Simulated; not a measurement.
# Cu2O4Cr2, BLYP: a self-consistent calculation at fixed positions

Program: an electronic-structure code (development build), plane waves with its own PAW datasets. The cell matches entry 8104065 of the Crystallography Open Database, at 1.043 times its volume per atom.

## Input

Lengths are in Å, energies in eV and positions fractional. Keys for the starting density, mixing and convergence are left out.

```yaml
crystal:
  lattice:
    - [3.015856, 0.0, 0.0]
    - [-1.507928, 2.611809, 0.0]
    - [0.0, 0.0, 11.560445]
  atoms:
    - { symbol: Cu, position: [0.3333, 0.6667, 0.25] }
    - { symbol: Cu, position: [0.6666, 0.3333, 0.75] }
    - { symbol: O, position: [0.3333, 0.6667, 0.0881] }
    - { symbol: O, position: [0.6666, 0.3333, 0.5881] }
    - { symbol: O, position: [0.3333, 0.6667, 0.4119] }
    - { symbol: O, position: [0.6667, 0.3334, 0.9119] }
    - { symbol: Cr, position: [0.0, 0.0, 0.0] }
    - { symbol: Cr, position: [0.0, 0.0, 0.5] }
kpoints:
  mp_grid: { grid: [7, 7, 2], shift: [0.0, 0.0, 0.0] }
magnetization:
  spin_polarized: false
scf:
  occupations: { method: methfessel_paxton, width: 0.0242 }
  lower_state_search: "off"
hamiltonian:
  pseudopotentials: { kind: paw }
  xc: blyp
basis:
  ecutwfc: 420
```

## Result

- Free energy: -22314.9556 eV per cell, -2789.3695 eV per atom (its zero depends on the PAW datasets)
- Energy extrapolated to zero smearing: -22314.9554 eV per cell
- Valence electrons: 90
- k-points at the start of the run: 50
- Spin: not polarised

Electrons near each atom are the smooth valence density's integral over a sphere (radii in Å: Cu 1.40, O 0.95, Cr 1.40). The spheres may overlap, only waves up to 11 Å⁻¹ are summed, and the values aren't ionic charges.

| Atom | Electrons |
|---|---|
| Cu 1 | 18.79 |
| Cu 2 | 18.79 |
| O 3 | 5.73 |
| O 4 | 5.73 |
| O 5 | 5.73 |
| O 6 | 5.73 |
| Cr 7 | 13.91 |
| Cr 8 | 13.91 |

Long-wave Fourier components of the smooth valence density, as its integral over the cell times exp(-iG·r), in electrons:

| h k l | d, Å | Re | Im |
|---|---|---|---|
| 0 0 2 | 5.780 | -0.52 | 0.00 |
| 0 0 4 | 2.890 | 36.3 | 0.00 |
| 0 1 0 | 2.612 | -4.68 | 0.00 |
| 1 0 0 | 2.612 | -4.68 | -0.01 |
| 1 -1 0 | 2.612 | -4.69 | -0.01 |
| 0 1 1 | 2.548 | 30.3 | 0.00 |
| 0 1 -1 | 2.548 | -30.3 | 0.00 |
| 1 0 1 | 2.548 | -30.3 | -0.01 |
| 1 0 -1 | 2.548 | 30.3 | 0.01 |
| 1 -1 1 | 2.548 | 30.3 | 0.01 |
| 1 -1 -1 | 2.548 | -30.3 | -0.01 |
| 0 1 2 | 2.380 | 25.2 | 0.00 |
| 0 1 -2 | 2.380 | 25.2 | 0.00 |
| 1 0 2 | 2.380 | 25.2 | 0.01 |

This state isn't known to be the ground state.
